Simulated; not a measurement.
# N2BaGa2, PBE: a self-consistent calculation at fixed positions

Program: an electronic-structure code (development build), plane waves with its own PAW datasets. The cell is a known structure type with other elements put in, at an estimated volume. It was generated, and needn't be a real material.

## Input

Lengths are in Å, energies in eV and positions fractional. Keys for the starting density, mixing and convergence are left out.

```yaml
crystal:
  lattice:
    - [2.272794, 3.936592, 0.0]
    - [-2.272794, 3.936592, 0.0]
    - [0.0, 0.0, 4.917478]
  atoms:
    - { symbol: "N", position: [0.3333, 0.3334, 0.1232] }
    - { symbol: "N", position: [0.6667, 0.6666, 0.8768] }
    - { symbol: Ba, position: [0.0, 0.0, 0.0] }
    - { symbol: Ga, position: [0.3333, 0.3334, 0.468] }
    - { symbol: Ga, position: [0.6667, 0.6666, 0.532] }
kpoints:
  mp_grid: { grid: [5, 5, 4], shift: [0.0, 0.0, 0.5] }
magnetization:
  spin_polarized: false
scf:
  occupations: { method: fermi_dirac }
  lower_state_search: "off"
hamiltonian:
  pseudopotentials: { kind: paw }
  xc: pbe
basis:
  ecutwfc: 420
```

## Result

- Free energy: -14280.4185 eV per cell, -2856.0837 eV per atom (its zero depends on the PAW datasets)
- Energy extrapolated to zero smearing: -14280.3451 eV per cell
- Valence electrons: 46
- k-points at the start of the run: 30
- Spin: not polarised

Electrons near each atom are the smooth valence density's integral over a sphere (radii in Å: N 1.02, Ba 1.40, Ga 1.40). The spheres may overlap, only waves up to 11 Å⁻¹ are summed, and the values aren't ionic charges.

| Atom | Electrons |
|---|---|
| N 1 | 4.80 |
| N 2 | 4.80 |
| Ba 3 | 7.45 |
| Ga 4 | 12.72 |
| Ga 5 | 12.72 |

Long-wave Fourier components of the smooth valence density, as its integral over the cell times exp(-iG·r), in electrons:

| h k l | d, Å | Re | Im |
|---|---|---|---|
| 0 0 1 | 4.918 | -8.75 | 0.00 |
| 0 1 0 | 3.937 | -9.27 | 0.00 |
| 1 0 0 | 3.937 | -9.25 | 0.00 |
| 1 1 0 | 3.937 | -9.25 | 0.00 |
| 0 1 1 | 3.073 | 2.70 | 0.00 |
| 0 1 -1 | 3.073 | 17.5 | 0.00 |
| 1 0 1 | 3.073 | 2.69 | 0.00 |
| 1 0 -1 | 3.073 | 17.5 | 0.00 |
| 1 1 1 | 3.073 | 17.5 | 0.00 |
| 1 1 -1 | 3.073 | 2.69 | 0.00 |
| 0 0 2 | 2.459 | 17.0 | 0.00 |
| 1 -1 0 | 2.273 | 21.9 | 0.00 |
| 1 2 0 | 2.273 | 21.9 | 0.00 |
| 2 1 0 | 2.273 | 21.9 | 0.00 |

This state isn't known to be the ground state.
